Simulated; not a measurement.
# SnSe2, revPBE: a self-consistent calculation at fixed positions

Program: an electronic-structure code (development build), plane waves with its own PAW datasets. The cell is strained, with displaced atoms. It was generated, and needn't be a real material.

## Input

Lengths are in Å, energies in eV and positions fractional. Keys for the starting density, mixing and convergence are left out.

```yaml
crystal:
  lattice:
    - [2.058798, 3.280377, -0.00922]
    - [-1.905057, 3.191615, -0.007156]
    - [-0.003322, -0.015225, 6.518991]
  atoms:
    - { symbol: Sn, position: [0.936677, 0.07253, 0.030193] }
    - { symbol: Se, position: [0.414152, 0.323334, 0.273503] }
    - { symbol: Se, position: [0.704671, 0.679964, 0.741109] }
kpoints:
  mp_grid: { grid: [5, 5, 3], shift: [0.0, 0.0, 0.0] }
magnetization:
  spin_polarized: false
scf:
  occupations: { method: tetrahedron }
  lower_state_search: "off"
hamiltonian:
  pseudopotentials: { kind: paw }
  xc: revpbe
basis:
  ecutwfc: 420
```

## Result

- Free energy: -16977.3559 eV per cell, -5659.1186 eV per atom (its zero depends on the PAW datasets)
- Valence electrons: 46
- k-points at the start of the run: 38
- Spin: not polarised

Electrons near each atom are the smooth valence density's integral over a sphere (radii in Å: Sn 1.40, Se 1.40). The spheres may overlap, only waves up to 11 Å⁻¹ are summed, and the values aren't ionic charges.

| Atom | Electrons |
|---|---|
| Sn 1 | 12.15 |
| Se 2 | 15.03 |
| Se 3 | 14.86 |

Long-wave Fourier components of the smooth valence density, as its integral over the cell times exp(-iG·r), in electrons:

| h k l | d, Å | Re | Im |
|---|---|---|---|
| 0 0 1 | 6.519 | 8.91 | -2.08 |
| 1 0 0 | 3.449 | -5.19 | 8.71 |
| 0 1 0 | 3.310 | -2.20 | -3.73 |
| 0 0 2 | 3.260 | -14.4 | -1.11 |
| 1 1 0 | 3.233 | -0.85 | 3.31 |
| 1 0 -1 | 3.053 | 24.4 | -1.52 |
| 1 0 1 | 3.045 | -6.60 | 8.27 |
| 0 1 -1 | 2.954 | 27.9 | -1.36 |
| 0 1 1 | 2.949 | -12.0 | -3.77 |
| 1 1 -1 | 2.902 | -9.19 | 7.00 |
| 1 1 1 | 2.891 | 25.6 | -10.2 |
| 1 0 -2 | 2.373 | 12.4 | 2.40 |
| 1 0 2 | 2.365 | 18.7 | -6.03 |
| 0 1 -2 | 2.325 | 10.7 | -0.13 |

This state isn't known to be the ground state.
